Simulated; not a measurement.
# Tb2S4Rb2, PBE: a self-consistent calculation at fixed positions

Program: an electronic-structure code (development build), plane waves with its own PAW datasets. The cell is strained, with displaced atoms. It was generated, and needn't be a real material.

## Input

Lengths are in Å, energies in eV and positions fractional. Keys for the starting density, mixing and convergence are left out.

```yaml
crystal:
  lattice:
    - [6.15889, 3.58702, 0.026078]
    - [-2.039219, 3.563214, 0.00684]
    - [-2.028115, 1.208905, 7.651864]
  atoms:
    - { symbol: Tb, position: [0.250443, 0.183727, 0.54821] }
    - { symbol: Tb, position: [0.768848, 0.885346, 0.46045] }
    - { symbol: S, position: [0.125815, 0.68651, 0.658553] }
    - { symbol: S, position: [0.599769, 0.19093, 0.669936] }
    - { symbol: S, position: [0.368904, 0.782237, 0.331008] }
    - { symbol: S, position: [0.874966, 0.457471, 0.313861] }
    - { symbol: Rb, position: [0.036203, 0.925968, 0.991297] }
    - { symbol: Rb, position: [0.512066, 0.510471, 0.003944] }
kpoints:
  mp_grid: { grid: [3, 5, 3], shift: [0.0, 0.0, 0.5] }
magnetization:
  spin_polarized: false
scf:
  occupations: { method: fermi_dirac }
  lower_state_search: "off"
hamiltonian:
  pseudopotentials: { kind: paw }
  xc: pbe
basis:
  ecutwfc: 420
```

## Result

- Free energy: -30031.5130 eV per cell, -3753.9391 eV per atom (its zero depends on the PAW datasets)
- Energy extrapolated to zero smearing: -30030.7244 eV per cell
- Valence electrons: 80
- k-points at the start of the run: 23
- Spin: not polarised

Electrons near each atom are the smooth valence density's integral over a sphere (radii in Å: Tb 1.40, S 1.32, Rb 1.40). The spheres may overlap, only waves up to 11 Å⁻¹ are summed, and the values aren't ionic charges.

| Atom | Electrons |
|---|---|
| Tb 1 | 17.14 |
| Tb 2 | 16.93 |
| S 3 | 5.61 |
| S 4 | 5.34 |
| S 5 | 5.26 |
| S 6 | 5.47 |
| Rb 7 | 7.48 |
| Rb 8 | 7.47 |

Long-wave Fourier components of the smooth valence density, as its integral over the cell times exp(-iG·r), in electrons:

| h k l | d, Å | Re | Im |
|---|---|---|---|
| 0 0 1 | 7.653 | -28.1 | 0.68 |
| 1 0 0 | 7.051 | 1.28 | -2.05 |
| 1 0 -1 | 5.610 | -10.8 | 0.61 |
| 1 0 1 | 4.844 | 7.12 | -1.00 |
| 0 1 1 | 3.968 | -6.37 | 6.81 |
| 0 1 0 | 3.962 | 12.4 | 2.11 |
| 0 0 2 | 3.826 | 25.5 | -1.68 |
| 1 0 -2 | 3.590 | 15.0 | -1.99 |
| 2 0 0 | 3.525 | -15.3 | 0.32 |
| 1 1 0 | 3.523 | -6.81 | 6.62 |
| 1 -1 -1 | 3.504 | -12.6 | -6.50 |
| 1 1 1 | 3.414 | 19.9 | -5.51 |
| 2 0 -1 | 3.396 | 20.6 | -5.89 |
| 1 -1 0 | 3.389 | 18.1 | -2.78 |

This state isn't known to be the ground state.
